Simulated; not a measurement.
# Ca2Sb2Cu2, PBE: a self-consistent calculation at fixed positions

Program: an electronic-structure code (development build), plane waves with its own PAW datasets. The cell matches entry 1540131 of the Crystallography Open Database, at 1.022 times its volume per atom.

## Input

Lengths are in Å, energies in eV and positions fractional. Keys for the starting density, mixing and convergence are left out.

```yaml
crystal:
  lattice:
    - [4.483659, 0.0, 0.0]
    - [-2.24183, 3.882964, 0.0]
    - [0.0, 0.0, 8.205772]
  atoms:
    - { symbol: Ca, position: [0.0, 0.0, 0.0] }
    - { symbol: Ca, position: [0.0, 0.0, 0.5] }
    - { symbol: Sb, position: [0.3333, 0.6667, 0.75] }
    - { symbol: Sb, position: [0.6666, 0.3333, 0.25] }
    - { symbol: Cu, position: [0.3333, 0.6667, 0.25] }
    - { symbol: Cu, position: [0.6666, 0.3333, 0.75] }
kpoints:
  mp_grid: { grid: [5, 5, 3], shift: [0.0, 0.0, 0.0] }
magnetization:
  spin_polarized: false
scf:
  occupations: { method: methfessel_paxton, width: 0.0137 }
  lower_state_search: "off"
hamiltonian:
  pseudopotentials: { kind: paw }
  xc: pbe
basis:
  ecutwfc: 420
```

## Result

- Free energy: -29857.0509 eV per cell, -4976.1751 eV per atom (its zero depends on the PAW datasets)
- Energy extrapolated to zero smearing: -29857.0508 eV per cell
- Valence electrons: 88
- k-points at the start of the run: 18
- Spin: not polarised

Electrons near each atom are the smooth valence density's integral over a sphere (radii in Å: Ca 1.40, Sb 1.40, Cu 1.40). The spheres may overlap, only waves up to 11 Å⁻¹ are summed, and the values aren't ionic charges.

| Atom | Electrons |
|---|---|
| Ca 1 | 8.42 |
| Ca 2 | 8.42 |
| Sb 3 | 13.28 |
| Sb 4 | 13.28 |
| Cu 5 | 18.55 |
| Cu 6 | 18.55 |

Long-wave Fourier components of the smooth valence density, as its integral over the cell times exp(-iG·r), in electrons:

| h k l | d, Å | Re | Im |
|---|---|---|---|
| 0 0 2 | 4.103 | -40.8 | 0.00 |
| 0 1 0 | 3.883 | -13.4 | 0.00 |
| 1 0 0 | 3.883 | -13.4 | -0.01 |
| 1 -1 0 | 3.883 | -13.4 | -0.01 |
| 0 1 1 | 3.510 | 9.48 | 0.00 |
| 0 1 -1 | 3.510 | -9.48 | 0.00 |
| 1 0 1 | 3.510 | -9.48 | 0.00 |
| 1 0 -1 | 3.510 | 9.48 | 0.00 |
| 1 -1 1 | 3.510 | 9.48 | 0.00 |
| 1 -1 -1 | 3.510 | -9.48 | 0.00 |
| 0 1 2 | 2.820 | 33.1 | 0.00 |
| 0 1 -2 | 2.820 | 33.1 | 0.00 |
| 1 0 2 | 2.820 | 33.1 | 0.01 |
| 1 0 -2 | 2.820 | 33.1 | 0.01 |

This state isn't known to be the ground state.
